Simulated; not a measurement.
# K2Cd8P5As, PBE: a self-consistent calculation at fixed positions

Program: an electronic-structure code (development build), plane waves with its own PAW datasets. The cell is a crystal's, with a point defect. It was generated, and needn't be a real material.

## Input

Lengths are in Å, energies in eV and positions fractional. Keys for the starting density, mixing and convergence are left out.

```yaml
crystal:
  lattice:
    - [6.634027, 3.87021, -0.050184]
    - [-2.233509, 3.908604, 0.010756]
    - [-2.304971, 1.295255, 12.02851]
  atoms:
    - { symbol: K, position: [0.25335, 0.2546, 0.489897] }
    - { symbol: K, position: [0.753972, 0.751687, 0.498103] }
    - { symbol: Cd, position: [0.047184, 0.870258, 0.2678] }
    - { symbol: Cd, position: [0.543268, 0.371137, 0.271034] }
    - { symbol: Cd, position: [0.460528, 0.648397, 0.727959] }
    - { symbol: Cd, position: [0.95485, 0.118866, 0.73256] }
    - { symbol: Cd, position: [0.151167, 0.550819, 0.913072] }
    - { symbol: Cd, position: [0.654472, 0.058306, 0.902768] }
    - { symbol: Cd, position: [0.352756, 0.941461, 0.100765] }
    - { symbol: Cd, position: [0.847706, 0.445541, 0.093677] }
    - { symbol: P, position: [0.120297, 0.650568, 0.682868] }
    - { symbol: As, position: [0.619934, 0.132711, 0.687366] }
    - { symbol: P, position: [0.387802, 0.843223, 0.305071] }
    - { symbol: P, position: [0.88668, 0.335013, 0.311827] }
    - { symbol: P, position: [0.00198, 0.996761, 0.997136] }
    - { symbol: P, position: [0.503142, 0.494567, 0.002428] }
kpoints:
  mp_grid: { grid: [3, 4, 2], shift: [0.5, 0.5, 0.0] }
magnetization:
  spin_polarized: false
scf:
  occupations: { method: fermi_dirac }
  lower_state_search: "off"
hamiltonian:
  pseudopotentials: { kind: paw }
  xc: pbe
basis:
  ecutwfc: 420
```

## Result

- Free energy: -77748.9938 eV per cell, -4859.3121 eV per atom (its zero depends on the PAW datasets)
- Energy extrapolated to zero smearing: -77748.9909 eV per cell
- Valence electrons: 218
- k-points at the start of the run: 12
- Spin: not polarised

Electrons near each atom are the smooth valence density's integral over a sphere (radii in Å: K 1.40, Cd 1.40, P 1.39, As 1.40). The spheres may overlap, only waves up to 11 Å⁻¹ are summed, and the values aren't ionic charges.

| Atom | Electrons |
|---|---|
| K 1 | 7.83 |
| K 2 | 7.83 |
| Cd 3 | 18.73 |
| Cd 4 | 18.75 |
| Cd 5 | 18.77 |
| Cd 6 | 18.74 |
| Cd 7 | 18.64 |
| Cd 8 | 18.69 |
| Cd 9 | 18.72 |
| Cd 10 | 18.66 |
| P 11 | 4.36 |
| As 12 | 14.18 |
| P 13 | 4.52 |
| P 14 | 4.42 |
| P 15 | 4.33 |
| P 16 | 4.32 |

Long-wave Fourier components of the smooth valence density, as its integral over the cell times exp(-iG·r), in electrons:

| h k l | d, Å | Re | Im |
|---|---|---|---|
| 0 0 1 | 12.014 | 36.2 | 7.31 |
| 1 0 0 | 7.626 | -7.48 | 7.42 |
| 1 0 -1 | 6.815 | 12.7 | 3.82 |
| 1 0 1 | 6.118 | -4.92 | -8.18 |
| 0 0 2 | 6.007 | -38.2 | -7.09 |
| 1 0 -2 | 5.017 | 3.18 | -10.7 |
| 1 0 2 | 4.468 | 10.4 | 0.89 |
| 0 1 1 | 4.428 | 1.65 | 10.3 |
| 0 1 0 | 4.421 | 8.21 | -4.88 |
| 0 0 3 | 4.005 | 21.9 | -3.50 |
| 0 1 2 | 3.932 | -10.8 | -1.67 |
| 0 1 -1 | 3.916 | -8.04 | -6.26 |
| 1 1 0 | 3.877 | 30.7 | 8.44 |
| 1 -1 -1 | 3.851 | 26.5 | 8.62 |

This state isn't known to be the ground state.
